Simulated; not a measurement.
# Ni2Te2, a composed functional: a self-consistent calculation at fixed positions

Program: an electronic-structure code (development build), plane waves with its own PAW datasets. The cell matches entry 9008906 of the Crystallography Open Database, at 1.049 times its volume per atom.

## Input

Lengths are in Å, energies in eV and positions fractional. Keys for the starting density, mixing and convergence are left out.

```yaml
crystal:
  lattice:
    - [4.02051246, 0.0, 0.0]
    - [-2.01025623, 3.48186336, 0.0]
    - [0.0, 0.0, 5.43993523]
  atoms:
    - { symbol: Ni, position: [0.0, 0.0, 0.0], spin: 2.0 }
    - { symbol: Ni, position: [0.0, 0.0, 0.5], spin: 2.0 }
    - { symbol: Te, position: [0.33333, 0.66667, 0.25], spin: 0.0 }
    - { symbol: Te, position: [0.66666, 0.33333, 0.75], spin: 0.0 }
kpoints:
  mp_grid: { grid: [5, 5, 4], shift: [0, 0, 0] }
magnetization:
  spin_polarized: true
scf:
  occupations: { method: fermi_dirac }
hamiltonian:
  pseudopotentials: { kind: paw }
  xc:
    exchange: pbe
    correlation: pbe
    exx: { coeff: 0.472, omega: 0.179 }
basis:
  ecutwfc: 420
```

## Result

- Free energy: -25652.4812 eV per cell, -6413.1203 eV per atom (its zero depends on the PAW datasets)
- Energy extrapolated to zero smearing: -25652.4808 eV per cell
- Valence electrons: 68
- k-points at the start of the run: 15
- Spin: collinear
- Total spin moment of the cell: about 0.0 μB

Electrons near each atom are the smooth valence density's integral over a sphere (radii in Å: Ni 1.38, Te 1.40). The spheres may overlap, only waves up to 11 Å⁻¹ are summed, and the values aren't ionic charges. The spin moments are the program's own, from other spheres that don't overlap.

| Atom | Electrons | Spin moment, μB |
|---|---|---|
| Ni 1 | 17.38 | 1.49 |
| Ni 2 | 17.38 | -1.49 |
| Te 3 | 14.36 | 0.00 |
| Te 4 | 14.36 | 0.00 |

Long-wave Fourier components of the smooth valence density, as its integral over the cell times exp(-iG·r), in electrons:

| h k l | d, Å | Re | Im |
|---|---|---|---|
| 0 1 0 | 3.482 | 18.2 | 0.00 |
| 1 0 0 | 3.482 | 18.2 | 0.00 |
| 1 -1 0 | 3.482 | 18.2 | 0.00 |
| 0 1 1 | 2.933 | 16.0 | 0.00 |
| 0 1 -1 | 2.933 | -16.0 | 0.00 |
| 1 0 1 | 2.933 | -16.0 | 0.00 |
| 1 0 -1 | 2.933 | 16.0 | 0.00 |
| 1 -1 1 | 2.933 | 16.0 | 0.00 |
| 1 -1 -1 | 2.933 | -16.0 | 0.00 |
| 0 0 2 | 2.720 | 8.62 | 0.00 |
| 0 1 2 | 2.143 | 28.5 | 0.00 |
| 0 1 -2 | 2.143 | 28.5 | 0.00 |
| 1 0 2 | 2.143 | 28.5 | 0.00 |
| 1 0 -2 | 2.143 | 28.5 | 0.00 |

This state isn't known to be the ground state.
